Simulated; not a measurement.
# RbSe, HSE06: a self-consistent calculation at fixed positions

Program: an electronic-structure code (development build), plane waves with its own PAW datasets. The cell is a known structure type with other elements put in, then strained and with its atoms displaced. It was generated, and needn't be a real material.

## Input

Lengths are in Å, energies in eV and positions fractional. Keys for the starting density, mixing and convergence are left out.

```yaml
crystal:
  lattice:
    - [-0.112173, 3.291149, 3.260698]
    - [3.176297, -0.057254, 3.20578]
    - [3.149011, 3.208945, -0.029969]
  atoms:
    - { symbol: Rb, position: [2.7e-05, 0.971106, 0.037843] }
    - { symbol: Se, position: [0.397371, 0.494247, 0.575071] }
kpoints:
  mp_grid: { grid: [3, 3, 3], shift: [0, 0, 0] }
magnetization:
  spin_polarized: false
scf:
  occupations: { method: cold, width: 0.0177 }
hamiltonian:
  pseudopotentials: { kind: paw }
  xc: hse06
basis:
  ecutwfc: 420
```

## Result

The hybrid ran on the mesh above. Its free energy and density were then corrected to a 5×5×5 mesh, by adding the change that a PBE run showed between the two meshes.

- Free energy: -8740.3886 eV per cell, -4370.1943 eV per atom (its zero depends on the PAW datasets)
- Valence electrons: 25
- k-points at the start of the run: 14
- Spin: not polarised

Electrons near each atom are the smooth valence density's integral over a sphere (radii in Å: Rb 1.40, Se 1.40). The spheres may overlap, only waves up to 11 Å⁻¹ are summed, and the values aren't ionic charges.

| Atom | Electrons |
|---|---|
| Rb 1 | 7.53 |
| Se 2 | 14.82 |

Long-wave Fourier components of the smooth valence density, as the integral over the cell of the density times exp(-iG·r), in electrons:

| h k l | d, Å | Re | Im |
|---|---|---|---|
| 1 0 0 | 3.847 | -4.56 | -7.49 |
| 0 1 0 | 3.761 | -7.12 | 0.51 |
| 0 0 1 | 3.720 | -5.85 | 4.35 |
| 1 1 1 | 3.673 | -6.78 | -2.83 |
| 1 0 1 | 3.276 | 15.8 | 0.90 |
| 1 1 0 | 3.247 | 13.4 | 8.06 |
| 0 1 1 | 3.216 | 14.8 | -5.07 |
| 1 -1 0 | 2.346 | 10.0 | 4.61 |
| 1 0 -1 | 2.315 | 6.50 | 8.62 |
| 2 1 1 | 2.314 | 8.51 | 6.56 |
| 0 1 -1 | 2.299 | 10.1 | 5.37 |
| 1 2 1 | 2.256 | 11.0 | 2.43 |
| 1 1 2 | 2.247 | 10.8 | -2.98 |
| 2 0 1 | 2.003 | -3.46 | -6.08 |

This state isn't known to be the ground state.
